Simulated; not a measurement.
# YbS2Na, PBE +U with spin-orbit coupling: a self-consistent calculation at fixed positions

Program: an electronic-structure code (development build), plane waves with its own PAW datasets. The cell is strained, with displaced atoms. It was generated, and needn't be a real material.

## Input

Lengths are in Å, energies in eV and positions fractional. Keys for the starting density, mixing and convergence are left out.

```yaml
crystal:
  lattice:
    - [3.920288, 0.038777, -0.057211]
    - [-2.045427, 1.18688, 6.509039]
    - [1.926562, -3.426558, -0.058197]
  atoms:
    - { symbol: Yb, position: [0.008684, 0.007504, 0.998282] }
    - { symbol: S, position: [0.253832, 0.771768, 0.26585] }
    - { symbol: S, position: [0.73188, 0.230153, 0.750248] }
    - { symbol: Na, position: [0.50559, 0.503438, 0.49364] }
kpoints:
  mp_grid: { grid: [5, 3, 5], shift: [0.5, 0.0, 0.5] }
magnetization:
  noncollinear: true
  spin_orbit: true
scf:
  occupations: { method: fermi_dirac, width: 0.0132 }
hamiltonian:
  pseudopotentials: { kind: paw_fr }
  xc: pbe
  hubbard:
    projectors: all-electron-ortho-atomic
    sites: [{ species: Yb, l: f, u: 3.12, j: 0.53 }]
    double_counting: amf
basis:
  ecutwfc: 420
```

## Result

- Free energy: -17108.0787 eV per cell, -4277.0197 eV per atom (its zero depends on the PAW datasets)
- Energy extrapolated to zero smearing: -17108.0766 eV per cell
- Valence electrons: 45
- k-points at the start of the run: 38
- Spin: spinor wavefunctions, with every site's spin moment under 0.01 μB

Electrons near each atom are the smooth valence density's integral over a sphere (radii in Å: Yb 1.40, S 1.32, Na 1.40). The spheres may overlap, only waves up to 11 Å⁻¹ are summed, and the values aren't ionic charges.

| Atom | Electrons |
|---|---|
| Yb 1 | 21.96 |
| S 2 | 5.38 |
| S 3 | 5.41 |
| Na 4 | 8.29 |

Eigenvalues of the Hubbard occupation matrices (spin and orbital together):

- Yb 1 4f: 0.66 0.66 0.99 0.99 0.99 0.99 1.00 1.00 1.00 1.00 1.00 1.00 1.00 1.00

Long-wave Fourier components of the smooth valence density, as its integral over the cell times exp(-iG·r), in electrons:

| h k l | d, Å | Re | Im |
|---|---|---|---|
| 0 1 0 | 6.468 | 14.7 | -0.84 |
| 0 0 1 | 3.382 | 10.1 | -0.07 |
| 1 0 0 | 3.373 | 9.94 | -0.72 |
| 1 -1 1 | 3.347 | 10.3 | -0.13 |
| 0 1 -1 | 3.265 | 17.8 | -1.70 |
| 1 -1 0 | 3.256 | 17.8 | -0.54 |
| 0 2 0 | 3.234 | 18.0 | -1.84 |
| 1 0 1 | 3.156 | 17.8 | -0.67 |
| 1 -2 1 | 2.817 | 26.9 | 1.13 |
| 0 1 1 | 2.785 | 26.6 | -0.71 |
| 1 1 0 | 2.781 | 26.5 | -1.76 |
| 0 2 -1 | 2.599 | 7.67 | -1.08 |
| 1 -2 0 | 2.595 | 7.80 | 0.48 |
| 1 1 1 | 2.505 | 7.34 | -1.20 |

A later search on this cell and these settings reached a state 192 meV per atom lower, so the state above isn't the ground state.
